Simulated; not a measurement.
# NiCa2N2, HSE06: a self-consistent calculation at fixed positions

Program: an electronic-structure code (development build), plane waves with its own PAW datasets. The cell is strained, with displaced atoms. It was generated, and needn't be a real material.

## Input

Lengths are in Å, energies in eV and positions fractional. Keys for the starting density, mixing and convergence are left out.

```yaml
crystal:
  lattice:
    - [0.047169, 3.681817, -0.062278]
    - [3.558448, 0.047169, 0.020465]
    - [1.767877, 1.970796, -6.097802]
  atoms:
    - { symbol: Ni, position: [0.967834, 0.96602, 0.006319], spin: 2.0 }
    - { symbol: Ca, position: [0.351445, 0.333364, 0.336116] }
    - { symbol: Ca, position: [0.652186, 0.665565, 0.703377] }
    - { symbol: "N", position: [0.149661, 0.146591, 0.735745] }
    - { symbol: "N", position: [0.828512, 0.835283, 0.287248] }
kpoints:
  mp_grid: { grid: [5, 5, 3], shift: [0, 0, 0] }
magnetization:
  spin_polarized: true
scf:
  occupations: { method: fermi_dirac }
hamiltonian:
  pseudopotentials: { kind: paw }
  xc: hse06
basis:
  ecutwfc: 420
```

## Result

- Free energy: -10243.9887 eV per cell, -2048.7977 eV per atom (its zero depends on the PAW datasets)
- Energy extrapolated to zero smearing: -10243.9887 eV per cell
- Valence electrons: 48
- k-points at the start of the run: 38
- Spin: collinear
- Total spin moment of the cell: about 2.0 μB

Electrons near each atom are the smooth valence density's integral over a sphere (radii in Å: Ni 1.38, Ca 1.40, N 1.02). The spheres may overlap, only waves up to 11 Å⁻¹ are summed, and the values aren't ionic charges. The spin moments are the program's own, from other spheres that don't overlap.

| Atom | Electrons | Spin moment, μB |
|---|---|---|
| Ni 1 | 18.79 | 1.24 |
| Ca 2 | 8.55 | 0.02 |
| Ca 3 | 8.51 | 0.02 |
| N 4 | 5.01 | 0.20 |
| N 5 | 4.94 | 0.22 |

Long-wave Fourier components of the smooth valence density, as its integral over the cell times exp(-iG·r), in electrons:

| h k l | d, Å | Re | Im |
|---|---|---|---|
| 0 0 1 | 6.074 | 8.38 | 0.27 |
| 1 0 1 | 3.556 | 14.0 | 3.22 |
| 1 0 0 | 3.488 | 10.9 | 3.27 |
| 0 1 0 | 3.425 | 12.1 | 3.26 |
| 0 1 1 | 3.403 | 12.5 | 3.28 |
| 0 0 2 | 3.037 | -0.63 | 1.80 |
| 1 0 2 | 2.771 | 17.9 | -0.70 |
| 0 1 -1 | 2.689 | 16.8 | 3.76 |
| 1 0 -1 | 2.677 | 16.6 | 3.36 |
| 0 1 2 | 2.656 | 17.2 | -0.26 |
| 1 1 1 | 2.592 | 27.2 | 3.58 |
| 1 -1 0 | 2.524 | 27.6 | -0.21 |
| 1 1 2 | 2.397 | 8.01 | 4.84 |
| 1 1 0 | 2.371 | 4.81 | 4.47 |

This state isn't known to be the ground state.
